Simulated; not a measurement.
# Na2C4K2N4, r2SCAN: a self-consistent calculation at fixed positions

Program: an electronic-structure code (development build), plane waves with its own PAW datasets. The cell is a known structure type with other elements put in, at an estimated volume. It was generated, and needn't be a real material.

## Input

Lengths are in Å, energies in eV and positions fractional. Keys for the starting density, mixing and convergence are left out.

```yaml
crystal:
  lattice:
    - [0.0, 3.970971, 0.0]
    - [3.517146, -1.985486, 0.0]
    - [0.664137, 0.0, -18.554284]
  atoms:
    - { symbol: Na, position: [0.9611, 0.0, 0.25] }
    - { symbol: Na, position: [0.0389, 0.0, 0.75] }
    - { symbol: C, position: [0.8008, 0.3862, 0.8911] }
    - { symbol: C, position: [0.4146, 0.6138, 0.6089] }
    - { symbol: C, position: [0.1992, 0.6138, 0.1089] }
    - { symbol: C, position: [0.5854, 0.3862, 0.3911] }
    - { symbol: K, position: [0.5, 0.5, 0.5] }
    - { symbol: K, position: [0.0, 0.5, 0.0] }
    - { symbol: "N", position: [0.693, 0.3216, 0.8282] }
    - { symbol: "N", position: [0.3714, 0.6784, 0.6718] }
    - { symbol: "N", position: [0.307, 0.6784, 0.1718] }
    - { symbol: "N", position: [0.6286, 0.3216, 0.3282] }
kpoints:
  mp_grid: { grid: [5, 5, 1], shift: [0.0, 0.0, 0.0] }
magnetization:
  spin_polarized: false
scf:
  occupations: { method: fermi_dirac }
  lower_state_search: "off"
hamiltonian:
  pseudopotentials: { kind: paw }
  xc: r2scan
basis:
  ecutwfc: 500
```

## Result

- Free energy: -8603.9610 eV per cell, -716.9967 eV per atom (its zero depends on the PAW datasets)
- Energy extrapolated to zero smearing: -8603.9610 eV per cell
- Valence electrons: 72
- k-points at the start of the run: 9
- Spin: not polarised

Electrons near each atom are the smooth valence density's integral over a sphere (radii in Å: Na 1.40, C 1.06, K 1.40, N 1.02). The spheres may overlap, only waves up to 11 Å⁻¹ are summed, and the values aren't ionic charges.

| Atom | Electrons |
|---|---|
| Na 1 | 8.13 |
| Na 2 | 8.13 |
| C 3 | 4.37 |
| C 4 | 4.37 |
| C 5 | 4.37 |
| C 6 | 4.37 |
| K 7 | 8.21 |
| K 8 | 8.21 |
| N 9 | 5.13 |
| N 10 | 5.13 |
| N 11 | 5.13 |
| N 12 | 5.13 |

Long-wave Fourier components of the smooth valence density, as its integral over the cell times exp(-iG·r), in electrons:

| h k l | d, Å | Re | Im |
|---|---|---|---|
| 0 0 2 | 9.277 | -8.47 | 0.00 |
| 0 0 4 | 4.639 | 10.1 | 0.00 |
| 0 1 0 | 3.515 | -12.4 | 0.00 |
| 1 0 0 | 3.458 | 2.78 | 0.00 |
| 1 -1 0 | 3.458 | 2.78 | 0.00 |
| 1 0 1 | 3.410 | 18.0 | 0.00 |
| 1 -1 -1 | 3.410 | -18.0 | 0.00 |
| 1 0 -1 | 3.388 | 16.8 | 0.00 |
| 1 -1 1 | 3.388 | -16.8 | 0.00 |
| 0 1 2 | 3.327 | -5.69 | 0.00 |
| 1 0 2 | 3.259 | -26.8 | 0.00 |
| 1 -1 -2 | 3.259 | -26.8 | 0.00 |
| 0 1 -2 | 3.249 | -40.1 | 0.00 |
| 1 0 -2 | 3.221 | 7.26 | 0.00 |

This state isn't known to be the ground state.
